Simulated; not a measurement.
# Mg2Si2Ce, PBE: a self-consistent calculation at fixed positions

Program: an electronic-structure code (development build), plane waves with its own PAW datasets. The cell is strained, with displaced atoms. It was generated, and needn't be a real material.

## Input

Lengths are in Å, energies in eV and positions fractional. Keys for the starting density, mixing and convergence are left out.

```yaml
crystal:
  lattice:
    - [4.366443, 0.010065, 0.095209]
    - [0.010065, 4.384945, -0.014946]
    - [0.129148, -0.020274, 5.708915]
  atoms:
    - { symbol: Mg, position: [0.984772, 0.521325, 0.488616] }
    - { symbol: Mg, position: [0.526744, 0.018665, 0.501718] }
    - { symbol: Si, position: [0.474263, 0.496875, 0.226898] }
    - { symbol: Si, position: [0.494195, 0.517067, 0.777004] }
    - { symbol: Ce, position: [0.01397, 0.010868, 0.984684] }
kpoints:
  mp_grid: { grid: [4, 4, 3], shift: [0.5, 0.0, 0.5] }
magnetization:
  spin_polarized: false
scf:
  occupations: { method: fermi_dirac, width: 0.0178 }
  lower_state_search: "off"
hamiltonian:
  pseudopotentials: { kind: paw }
  xc: pbe
basis:
  ecutwfc: 420
```

## Result

- Free energy: -11696.2576 eV per cell, -2339.2515 eV per atom (its zero depends on the PAW datasets)
- Energy extrapolated to zero smearing: -11696.2543 eV per cell
- Valence electrons: 40
- k-points at the start of the run: 24
- Spin: not polarised

Electrons near each atom are the smooth valence density's integral over a sphere (radii in Å: Mg 1.40, Si 1.40, Ce 1.40). The spheres may overlap, only waves up to 11 Å⁻¹ are summed, and the values aren't ionic charges.

| Atom | Electrons |
|---|---|
| Mg 1 | 9.10 |
| Mg 2 | 9.08 |
| Si 3 | 3.29 |
| Si 4 | 3.27 |
| Ce 5 | 9.24 |

Long-wave Fourier components of the smooth valence density, as its integral over the cell times exp(-iG·r), in electrons:

| h k l | d, Å | Re | Im |
|---|---|---|---|
| 0 0 1 | 5.705 | -7.88 | 0.31 |
| 0 1 0 | 4.385 | 2.83 | -0.17 |
| 1 0 0 | 4.363 | 2.89 | 1.06 |
| 1 0 1 | 3.542 | 5.05 | -2.65 |
| 0 1 -1 | 3.489 | 5.20 | -1.67 |
| 0 1 1 | 3.465 | 4.97 | 0.70 |
| 1 0 -1 | 3.394 | 5.00 | -2.40 |
| 1 1 0 | 3.100 | -7.07 | 1.70 |
| 1 -1 0 | 3.085 | -7.15 | -1.04 |
| 0 0 2 | 2.852 | 16.0 | 1.70 |
| 1 -1 1 | 2.756 | 17.4 | 1.94 |
| 1 1 1 | 2.755 | 17.6 | -1.97 |
| 1 1 -1 | 2.694 | 16.8 | -3.48 |
| 1 -1 -1 | 2.673 | 17.1 | 0.42 |

This state isn't known to be the ground state.
